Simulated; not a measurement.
# O2FH, PBE: a self-consistent calculation at fixed positions

Program: an electronic-structure code (development build), plane waves with its own PAW datasets. The system is an isolated atom, molecule or cluster in a periodic box.

## Input

Lengths are in Å, energies in eV and positions fractional. Keys for the starting density, mixing and convergence are left out.

```yaml
crystal:
  lattice:
    - [10.606608, 0.0, 0.0]
    - [0.0, 9.662352, 0.0]
    - [0.0, 0.0, 10.115242]
  atoms:
    - { symbol: O, position: [0.442136432, 0.555278374, 0.461655416] }
    - { symbol: O, position: [0.510372612, 0.444721626, 0.424810104] }
    - { symbol: F, position: [0.405130176, 0.52444209, 0.575189896] }
    - { symbol: H, position: [0.594869824, 0.478052561, 0.43508449] }
kpoints:
  mp_grid: { grid: [1, 1, 1], shift: [0.0, 0.0, 0.0] }
magnetization:
  spin_polarized: false
scf:
  occupations: { method: fixed }
  lower_state_search: "off"
hamiltonian:
  pseudopotentials: { kind: paw }
  xc: pbe
basis:
  ecutwfc: 420
```

## Result

- Free energy: -1951.0988 eV per cell, -487.7747 eV per atom (its zero depends on the PAW datasets)
- Valence electrons: 20
- k-points at the start of the run: 1
- Spin: not polarised

Electrons near each atom are the smooth valence density's integral over a sphere (radii in Å: O 0.95, F 0.96, H 0.66). The spheres may overlap, only waves up to 11 Å⁻¹ are summed, and the values aren't ionic charges.

| Atom | Electrons |
|---|---|
| O 1 | 6.24 |
| O 2 | 6.01 |
| F 3 | 7.03 |
| H 4 | 1.08 |

Long-wave Fourier components of the smooth valence density, as its integral over the cell times exp(-iG·r), in electrons:

| h k l | d, Å | Re | Im |
|---|---|---|---|
| 1 0 0 | 10.607 | -17.8 | -5.16 |
| 0 0 1 | 10.115 | -17.7 | -1.29 |
| 0 1 0 | 9.662 | -18.5 | 0.87 |
| 1 0 1 | 7.320 | 17.3 | 6.25 |
| 1 0 -1 | 7.320 | 14.2 | 2.99 |
| 1 1 0 | 7.143 | 17.8 | 4.30 |
| 1 -1 0 | 7.143 | 15.0 | 5.43 |
| 0 1 1 | 6.987 | 15.4 | 0.11 |
| 0 1 -1 | 6.987 | 17.3 | -1.92 |
| 1 1 1 | 5.835 | -16.5 | -5.05 |
| 1 1 -1 | 5.835 | -15.2 | -2.39 |
| 1 -1 1 | 5.835 | -15.6 | -6.34 |
| 1 -1 -1 | 5.835 | -10.9 | -3.61 |
| 2 0 0 | 5.303 | 12.1 | 8.16 |

This state isn't known to be the ground state.
